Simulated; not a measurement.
# Co4As4, PBE: a self-consistent calculation at fixed positions

Program: an electronic-structure code (development build), plane waves with its own PAW datasets. The cell matches entry 9008927 of the Crystallography Open Database, at 0.984 times its volume per atom.

## Input

Lengths are in Å, energies in eV and positions fractional. Keys for the starting density, mixing and convergence are left out.

```yaml
crystal:
  lattice:
    - [5.83644536, 0.0, 0.0]
    - [0.0, 5.26264591, 0.0]
    - [0.0, 0.0, 3.43881889]
  atoms:
    - { symbol: Co, position: [0.25, 0.0, 0.25] }
    - { symbol: Co, position: [0.75, 0.0, 0.75] }
    - { symbol: Co, position: [0.75, 0.5, 0.75] }
    - { symbol: Co, position: [0.25, 0.5, 0.25] }
    - { symbol: As, position: [0.6, 0.25, 0.25] }
    - { symbol: As, position: [0.4, 0.75, 0.75] }
    - { symbol: As, position: [0.1, 0.25, 0.75] }
    - { symbol: As, position: [0.9, 0.75, 0.25] }
kpoints:
  mp_grid: { grid: [3, 4, 5], shift: [0.5, 0.5, 0.0] }
magnetization:
  spin_polarized: true
scf:
  occupations: { method: fermi_dirac }
hamiltonian:
  pseudopotentials: { kind: paw }
  xc: pbe
basis:
  ecutwfc: 420
```

## Result

- Free energy: -39930.7536 eV per cell, -4991.3442 eV per atom (its zero depends on the PAW datasets)
- Energy extrapolated to zero smearing: -39930.6707 eV per cell
- Valence electrons: 128
- k-points at the start of the run: 12
- Spin: collinear, with every site's spin moment under 0.01 μB

Electrons near each atom are the smooth valence density's integral over a sphere (radii in Å: Co 1.39, As 1.40). The spheres may overlap, only waves up to 11 Å⁻¹ are summed, and the values aren't ionic charges.

| Atom | Electrons |
|---|---|
| Co 1 | 17.28 |
| Co 2 | 17.28 |
| Co 3 | 17.28 |
| Co 4 | 17.28 |
| As 5 | 14.47 |
| As 6 | 14.47 |
| As 7 | 14.47 |
| As 8 | 14.47 |

Long-wave Fourier components of the smooth valence density, as the integral over the cell of the density times exp(-iG·r), in electrons:

| h k l | d, Å | Re | Im |
|---|---|---|---|
| 1 0 1 | 2.963 | -26.8 | 0.00 |
| 1 0 -1 | 2.963 | 26.8 | 0.00 |
| 2 0 0 | 2.918 | -37.6 | 0.00 |
| 0 2 0 | 2.631 | 10.5 | 0.00 |
| 1 1 1 | 2.582 | 29.1 | 0.00 |
| 1 1 -1 | 2.582 | -29.1 | 0.00 |
| 1 -1 1 | 2.582 | -29.1 | 0.00 |
| 1 -1 -1 | 2.582 | 29.1 | 0.00 |
| 2 1 0 | 2.552 | -33.9 | 0.00 |
| 2 -1 0 | 2.552 | 33.9 | 0.00 |
| 1 2 1 | 1.967 | -54.2 | 0.00 |
| 1 2 -1 | 1.967 | 54.2 | 0.00 |
| 1 -2 1 | 1.967 | -54.2 | 0.00 |
| 1 -2 -1 | 1.967 | 54.2 | 0.00 |

This state isn't known to be the ground state.
